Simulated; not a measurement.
# Pd2Rb4O6, a composed functional: a self-consistent calculation at fixed positions

Program: an electronic-structure code (development build), plane waves with its own PAW datasets. The cell is a known structure type with other elements put in, at an estimated volume. It was generated, and needn't be a real material.

## Input

Lengths are in Å, energies in eV and positions fractional. Keys for the starting density, mixing and convergence are left out.

```yaml
crystal:
  lattice:
    - [0.0, 6.21999146, 0.0]
    - [5.39449887, -3.10999573, 0.0]
    - [0.0, 0.0, -7.18946476]
  atoms:
    - { symbol: Pd, position: [0.34, 0.68, 0.648] }
    - { symbol: Pd, position: [0.66, 0.32, 0.352] }
    - { symbol: Rb, position: [0.666, 0.332, 0.875] }
    - { symbol: Rb, position: [0.334, 0.668, 0.125] }
    - { symbol: O, position: [0.766, 0.532, 0.546] }
    - { symbol: O, position: [0.234, 0.468, 0.454] }
    - { symbol: Rb, position: [0.0, 0.0, 0.5] }
    - { symbol: Rb, position: [0.0, 0.0, 0.0] }
    - { symbol: O, position: [0.19, 0.81, 0.781] }
    - { symbol: O, position: [0.38, 0.19, 0.219] }
    - { symbol: O, position: [0.81, 0.19, 0.219] }
    - { symbol: O, position: [0.62, 0.81, 0.781] }
kpoints:
  mp_grid: { grid: [4, 4, 3], shift: [0.0, 0.0, 0.0] }
magnetization:
  spin_polarized: false
scf:
  occupations: { method: cold, width: 0.0183 }
  lower_state_search: "off"
hamiltonian:
  pseudopotentials: { kind: paw }
  xc: { exchange: { b88: 0.18, slater: 0.82 }, correlation: lda }
basis:
  ecutwfc: 420
```

## Result

- Free energy: -29899.7677 eV per cell, -2491.6473 eV per atom (its zero depends on the PAW datasets)
- Energy extrapolated to zero smearing: -29899.7679 eV per cell
- Valence electrons: 108
- k-points at the start of the run: 17
- Spin: not polarised

Electrons near each atom are the smooth valence density's integral over a sphere (radii in Å: Pd 1.40, Rb 1.40, O 0.95). The spheres may overlap, only waves up to 11 Å⁻¹ are summed, and the values aren't ionic charges.

| Atom | Electrons |
|---|---|
| Pd 1 | 18.31 |
| Pd 2 | 18.31 |
| Rb 3 | 7.48 |
| Rb 4 | 7.48 |
| O 5 | 5.58 |
| O 6 | 5.58 |
| Rb 7 | 7.53 |
| Rb 8 | 7.53 |
| O 9 | 5.62 |
| O 10 | 5.62 |
| O 11 | 5.62 |
| O 12 | 5.62 |

Long-wave Fourier components of the smooth valence density, as its integral over the cell times exp(-iG·r), in electrons:

| h k l | d, Å | Re | Im |
|---|---|---|---|
| 0 0 1 | 7.189 | -15.6 | 0.00 |
| 0 1 0 | 5.394 | -8.80 | 0.00 |
| 1 0 0 | 5.389 | -12.6 | 0.00 |
| 1 -1 0 | 5.389 | -12.6 | 0.00 |
| 0 1 1 | 4.315 | -18.9 | 0.00 |
| 0 1 -1 | 4.315 | 47.7 | 0.00 |
| 1 0 1 | 4.312 | 14.4 | 0.00 |
| 1 0 -1 | 4.312 | -8.38 | 0.00 |
| 1 -1 1 | 4.312 | -8.38 | 0.00 |
| 1 -1 -1 | 4.312 | 14.4 | 0.00 |
| 0 0 2 | 3.595 | -7.17 | 0.00 |
| 1 1 0 | 3.113 | 38.9 | 0.00 |
| 1 -2 0 | 3.113 | 38.9 | 0.00 |
| 2 -1 0 | 3.110 | 33.6 | 0.00 |

This state isn't known to be the ground state.
